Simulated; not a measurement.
# Fe2O4H2, r2SCAN with spin-orbit coupling: a self-consistent calculation at fixed positions

Program: an electronic-structure code (development build), plane waves with its own PAW datasets. The cell is strained, with displaced atoms. It was generated, and needn't be a real material.

## Input

Lengths are in Å, energies in eV and positions fractional. Keys for the starting density, mixing and convergence are left out.

```yaml
crystal:
  lattice:
    - [-3.99406, 0.1092, 0.056326]
    - [-0.044537, -0.049383, 3.042834]
    - [-0.198767, 6.139778, 1.420472]
  atoms:
    - { symbol: Fe, position: [0.736246, 0.281581, 0.395197], spin: 4, spin_axis: [-0.03152, 0.97378, 0.22529] }
    - { symbol: Fe, position: [0.27071, 0.684991, 0.674066], spin: -4, spin_axis: [-0.03152, 0.97378, 0.22529] }
    - { symbol: O, position: [0.701867, 0.693175, 0.566063] }
    - { symbol: O, position: [0.292927, 0.320751, 0.439407] }
    - { symbol: O, position: [0.763884, 0.97493, 0.157518] }
    - { symbol: O, position: [0.318675, 0.071141, 0.82601] }
    - { symbol: H, position: [0.996774, 0.074797, 0.978291] }
    - { symbol: H, position: [0.535768, 0.011032, 0.000938] }
kpoints:
  mp_grid: { grid: [5, 6, 3], shift: [0.0, 0.0, 0.5] }
magnetization:
  noncollinear: true
  spin_orbit: true
scf:
  occupations: { method: fermi_dirac, width: 0.025 }
hamiltonian:
  pseudopotentials: { kind: paw_fr }
  xc: r2scan
basis:
  ecutwfc: 500
```

## Result

- Free energy: -11271.6521 eV per cell, -1408.9565 eV per atom (its zero depends on the PAW datasets)
- Energy extrapolated to zero smearing: -11271.6517 eV per cell
- Valence electrons: 58
- k-points at the start of the run: 90
- Spin: spinor wavefunctions
- Total spin moment of the cell: about (0.0, 0.0, 0.0) μB

Electrons near each atom are the smooth valence density's integral over a sphere (radii in Å: Fe 1.40, O 0.95, H 0.66). The spheres may overlap, only waves up to 11 Å⁻¹ are summed, and the values aren't ionic charges. The spin moments are the program's own, under a smooth weight round each atom that overlaps its neighbours', so an atom can show some of a neighbour's spin and they needn't add up to the total.

| Atom | Electrons | Spin moment (x, y, z), μB |
|---|---|---|
| Fe 1 | 16.58 | -0.12, 3.68, 0.85 |
| Fe 2 | 16.78 | 0.12, -3.66, -0.85 |
| O 3 | 5.89 | -0.01, 0.21, 0.05 |
| O 4 | 5.77 | -0.01, 0.24, 0.06 |
| O 5 | 5.66 | -0.01, 0.31, 0.07 |
| O 6 | 5.86 | 0.03, -0.81, -0.19 |
| H 7 | 0.50 | 0.00, -0.03, -0.01 |
| H 8 | 0.55 | 0.00, -0.04, -0.01 |

Long-wave Fourier components of the smooth valence density, as the integral over the cell of the density times exp(-iG·r), in electrons:

| h k l | d, Å | Re | Im |
|---|---|---|---|
| 0 0 1 | 6.155 | -21.1 | 4.48 |
| 1 0 0 | 3.988 | -7.39 | 0.55 |
| 1 0 1 | 3.437 | 25.5 | -6.02 |
| 1 0 -1 | 3.264 | -18.3 | -0.14 |
| 0 0 2 | 3.077 | -0.74 | 1.10 |
| 0 1 0 | 2.975 | -0.77 | -1.99 |
| 0 1 1 | 2.929 | -4.43 | 0.54 |
| 1 0 2 | 2.506 | -6.10 | 7.55 |
| 0 1 -1 | 2.483 | 25.5 | 5.04 |
| 1 1 1 | 2.410 | -3.93 | 0.28 |
| 0 1 2 | 2.404 | 20.4 | -6.47 |
| 1 1 0 | 2.403 | 10.0 | 3.00 |
| 1 0 -2 | 2.372 | 5.67 | 9.53 |
| 1 -1 0 | 2.367 | -9.20 | 2.71 |

This state isn't known to be the ground state.
